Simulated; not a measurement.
# NiMn3N, a composed functional: a self-consistent calculation at fixed positions

Program: an electronic-structure code (development build), plane waves with its own PAW datasets. The cell is strained, with displaced atoms. It was generated, and needn't be a real material.

## Input

Lengths are in Å, energies in eV and positions fractional. Keys for the starting density, mixing and convergence are left out.

```yaml
crystal:
  lattice:
    - [3.798384, 0.003388, -0.020481]
    - [0.003388, 3.788783, -0.008116]
    - [-0.020481, -0.008116, 3.758717]
  atoms:
    - { symbol: Ni, position: [0.991235, 0.010083, 0.017486] }
    - { symbol: Mn, position: [0.005609, 0.498989, 0.475456] }
    - { symbol: Mn, position: [0.491621, 0.983329, 0.49233] }
    - { symbol: Mn, position: [0.500166, 0.536478, 0.982452] }
    - { symbol: "N", position: [0.482395, 0.495865, 0.503935] }
kpoints:
  mp_grid: { grid: [5, 5, 5], shift: [0.5, 0.5, 0.0] }
magnetization:
  spin_polarized: false
scf:
  occupations: { method: gaussian, width: 0.0482 }
  lower_state_search: "off"
hamiltonian:
  pseudopotentials: { kind: paw }
  xc:
    exchange: { pbe: { weight: 1.0, kappa: 1.047, mu: 0.1033 } }
    correlation: pbesol
basis:
  ecutwfc: 420
```

## Result

- Free energy: -17759.2472 eV per cell, -3551.8494 eV per atom (its zero depends on the PAW datasets)
- Energy extrapolated to zero smearing: -17759.2439 eV per cell
- Valence electrons: 68
- k-points at the start of the run: 63
- Spin: not polarised

Electrons near each atom are the smooth valence density's integral over a sphere (radii in Å: Ni 1.38, Mn 1.40, N 1.02). The spheres may overlap, only waves up to 11 Å⁻¹ are summed, and the values aren't ionic charges.

| Atom | Electrons |
|---|---|
| Ni 1 | 17.65 |
| Mn 2 | 15.27 |
| Mn 3 | 15.29 |
| Mn 4 | 15.34 |
| N 5 | 5.34 |

Long-wave Fourier components of the smooth valence density, as the integral over the cell of the density times exp(-iG·r), in electrons:

| h k l | d, Å | Re | Im |
|---|---|---|---|
| 1 0 0 | 3.798 | -0.57 | -0.63 |
| 0 1 0 | 3.789 | -0.36 | 2.82 |
| 0 0 1 | 3.759 | -0.57 | -2.62 |
| 1 0 -1 | 2.686 | 6.17 | 5.50 |
| 1 1 0 | 2.685 | 5.97 | -3.14 |
| 1 -1 0 | 2.680 | 5.80 | 4.89 |
| 0 1 -1 | 2.674 | 6.57 | 2.00 |
| 0 1 1 | 2.663 | 5.97 | -1.01 |
| 1 0 1 | 2.657 | 6.15 | -1.67 |
| 1 1 -1 | 2.196 | 32.6 | -2.58 |
| 1 -1 -1 | 2.187 | 32.6 | 0.80 |
| 1 -1 1 | 2.177 | 32.5 | 3.50 |
| 1 1 1 | 2.174 | 32.6 | 0.12 |
| 2 0 0 | 1.899 | 32.8 | 1.73 |

This state isn't known to be the ground state. Spin polarisation was switched off, and a magnetic state may lie much lower.
